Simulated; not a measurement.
# F12Rb4Co2, a composed functional: a self-consistent calculation at fixed positions

Program: an electronic-structure code (development build), plane waves with its own PAW datasets. The cell is a slab in vacuum. It was generated, and needn't be a real material.

## Input

Lengths are in Å, energies in eV and positions fractional. Keys for the starting density, mixing and convergence are left out.

```yaml
crystal:
  lattice:
    - [5.856385, 0.0, 0.0]
    - [2.9347, 5.110538, 0.0]
    - [0.0, 0.0, 24.19052182]
  atoms:
    - { symbol: F, position: [0.423437, 0.031349, 0.43989844] }
    - { symbol: F, position: [0.753555, 0.376288, 0.63732232] }
    - { symbol: F, position: [0.295278, 0.301996, 0.36145823] }
    - { symbol: F, position: [0.622227, 0.62568, 0.56051032] }
    - { symbol: F, position: [0.911314, 0.288944, 0.36088852] }
    - { symbol: F, position: [0.247687, 0.626523, 0.55847165] }
    - { symbol: F, position: [0.043359, 0.026081, 0.43870964] }
    - { symbol: F, position: [0.365582, 0.362307, 0.63624423] }
    - { symbol: F, position: [0.043814, 0.418345, 0.4379032] }
    - { symbol: F, position: [0.366907, 0.762517, 0.63853922] }
    - { symbol: F, position: [0.296657, 0.905459, 0.36015958] }
    - { symbol: F, position: [0.636092, 0.243652, 0.56100253] }
    - { symbol: Rb, position: [0.502439, 0.50393, 0.44998619] }
    - { symbol: Rb, position: [0.82752, 0.831381, 0.64862271] }
    - { symbol: Rb, position: [0.834893, 0.836901, 0.35137729] }
    - { symbol: Rb, position: [0.168498, 0.158897, 0.5497115] }
    - { symbol: Co, position: [0.171698, 0.167776, 0.39804782] }
    - { symbol: Co, position: [0.502959, 0.497005, 0.59800854] }
kpoints:
  mp_grid: { grid: [4, 4, 1], shift: [0.0, 0.5, 0.0] }
magnetization:
  spin_polarized: false
scf:
  occupations: { method: fermi_dirac }
  lower_state_search: "off"
hamiltonian:
  pseudopotentials: { kind: paw }
  xc: { exchange: r2scan, correlation: pbe }
efield:
  axis: 3
  dipole_correction: true
  amplitude: -0.229
basis:
  ecutwfc: 500
```

## Result

- Free energy: -33094.5314 eV per cell, -1838.5851 eV per atom (its zero depends on the PAW datasets)
- Energy extrapolated to zero smearing: -33094.2652 eV per cell
- Valence electrons: 154
- k-points at the start of the run: 8
- Spin: not polarised

Electrons near each atom are the smooth valence density's integral over a sphere (radii in Å: F 0.96, Rb 1.40, Co 1.39). The spheres may overlap, only waves up to 11 Å⁻¹ are summed, and the values aren't ionic charges.

| Atom | Electrons |
|---|---|
| F 1 | 6.89 |
| F 2 | 6.93 |
| F 3 | 6.93 |
| F 4 | 6.98 |
| F 5 | 6.91 |
| F 6 | 6.91 |
| F 7 | 6.85 |
| F 8 | 6.86 |
| F 9 | 6.92 |
| F 10 | 6.86 |
| F 11 | 6.89 |
| F 12 | 6.95 |
| Rb 13 | 7.48 |
| Rb 14 | 7.46 |
| Rb 15 | 7.45 |
| Rb 16 | 7.47 |
| Co 17 | 22.98 |
| Co 18 | 23.38 |

Long-wave Fourier components of the smooth valence density, as its integral over the cell times exp(-iG·r), in electrons:

| h k l | d, Å | Re | Im |
|---|---|---|---|
| 0 0 1 | 24.191 | -121 | -0.59 |
| 0 0 2 | 12.095 | 42.3 | 0.37 |
| 0 0 3 | 8.063 | 33.7 | 0.72 |
| 0 0 4 | 6.048 | -68.2 | -1.91 |
| 0 1 0 | 5.111 | -12.3 | -21.9 |
| 1 1 0 | 5.084 | 13.2 | -22.6 |
| 1 0 0 | 5.079 | -13.6 | -23.0 |
| 0 1 1 | 5.000 | -2.29 | -4.33 |
| 0 1 -1 | 5.000 | 24.4 | 42.5 |
| 1 1 1 | 4.976 | -25.0 | 42.6 |
| 1 1 -1 | 4.976 | 1.13 | -3.25 |
| 1 0 1 | 4.970 | -2.16 | -3.65 |
| 1 0 -1 | 4.970 | 26.4 | 43.6 |
| 0 0 5 | 4.838 | 56.1 | 2.29 |

This state isn't known to be the ground state.
